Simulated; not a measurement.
# Cl6ZrTe4, r2SCAN: a self-consistent calculation at fixed positions

Program: an electronic-structure code (development build), plane waves with its own PAW datasets. The cell is a known structure type with other elements put in, at an estimated volume. It was generated, and needn't be a real material.

## Input

Lengths are in Å, energies in eV and positions fractional. Keys for the starting density, mixing and convergence are left out.

```yaml
crystal:
  lattice:
    - [6.836578, 0.0, 0.0]
    - [0.63202, 6.86506, 0.0]
    - [1.962409, 2.029412, 7.432367]
  atoms:
    - { symbol: Cl, position: [0.1227, 0.6477, 0.1084] }
    - { symbol: Cl, position: [0.8773, 0.3523, 0.8916] }
    - { symbol: Zr, position: [0.0, 0.0, 0.0] }
    - { symbol: Cl, position: [0.2157, 0.0229, 0.6954] }
    - { symbol: Cl, position: [0.7843, 0.9771, 0.3046] }
    - { symbol: Cl, position: [0.27, 0.127, 0.0884] }
    - { symbol: Cl, position: [0.73, 0.873, 0.9116] }
    - { symbol: Te, position: [0.50408, 0.4202, 0.28775] }
    - { symbol: Te, position: [0.49592, 0.5798, 0.71225] }
    - { symbol: Te, position: [0.27738, 0.68076, 0.45809] }
    - { symbol: Te, position: [0.72262, 0.31924, 0.54191] }
kpoints:
  mp_grid: { grid: [3, 3, 3], shift: [0.0, 0.0, 0.5] }
magnetization:
  spin_polarized: false
scf:
  occupations: { method: fermi_dirac }
  lower_state_search: "off"
hamiltonian:
  pseudopotentials: { kind: paw }
  xc: r2scan
basis:
  ecutwfc: 500
```

## Result

- Free energy: -38687.9209 eV per cell, -3517.0837 eV per atom (its zero depends on the PAW datasets)
- Energy extrapolated to zero smearing: -38687.9196 eV per cell
- Valence electrons: 118
- k-points at the start of the run: 14
- Spin: not polarised

Electrons near each atom are the smooth valence density's integral over a sphere (radii in Å: Cl 1.28, Zr 1.40, Te 1.40). The spheres may overlap, only waves up to 11 Å⁻¹ are summed, and the values aren't ionic charges.

| Atom | Electrons |
|---|---|
| Cl 1 | 6.24 |
| Cl 2 | 6.24 |
| Zr 3 | 9.93 |
| Cl 4 | 6.24 |
| Cl 5 | 6.24 |
| Cl 6 | 6.24 |
| Cl 7 | 6.24 |
| Te 8 | 13.97 |
| Te 9 | 13.97 |
| Te 10 | 13.96 |
| Te 11 | 13.96 |

Long-wave Fourier components of the smooth valence density, as the integral over the cell of the density times exp(-iG·r), in electrons:

| h k l | d, Å | Re | Im |
|---|---|---|---|
| 0 0 1 | 7.432 | -7.78 | 0.00 |
| 1 0 0 | 6.623 | -12.9 | 0.00 |
| 0 1 0 | 6.623 | -12.9 | 0.00 |
| 0 1 1 | 5.754 | 20.3 | 0.00 |
| 1 0 1 | 5.635 | 17.7 | 0.00 |
| 1 1 1 | 4.854 | -0.45 | 0.00 |
| 1 1 0 | 4.743 | 47.9 | 0.00 |
| 1 -1 0 | 4.625 | 9.35 | 0.00 |
| 1 0 -1 | 4.459 | 27.8 | 0.00 |
| 0 1 -1 | 4.402 | 23.6 | 0.00 |
| 1 -1 -1 | 3.967 | 21.5 | 0.00 |
| 1 -1 1 | 3.888 | 12.9 | 0.00 |
| 0 0 2 | 3.716 | 5.52 | 0.00 |
| 0 1 2 | 3.681 | 6.09 | 0.00 |

This state isn't known to be the ground state.
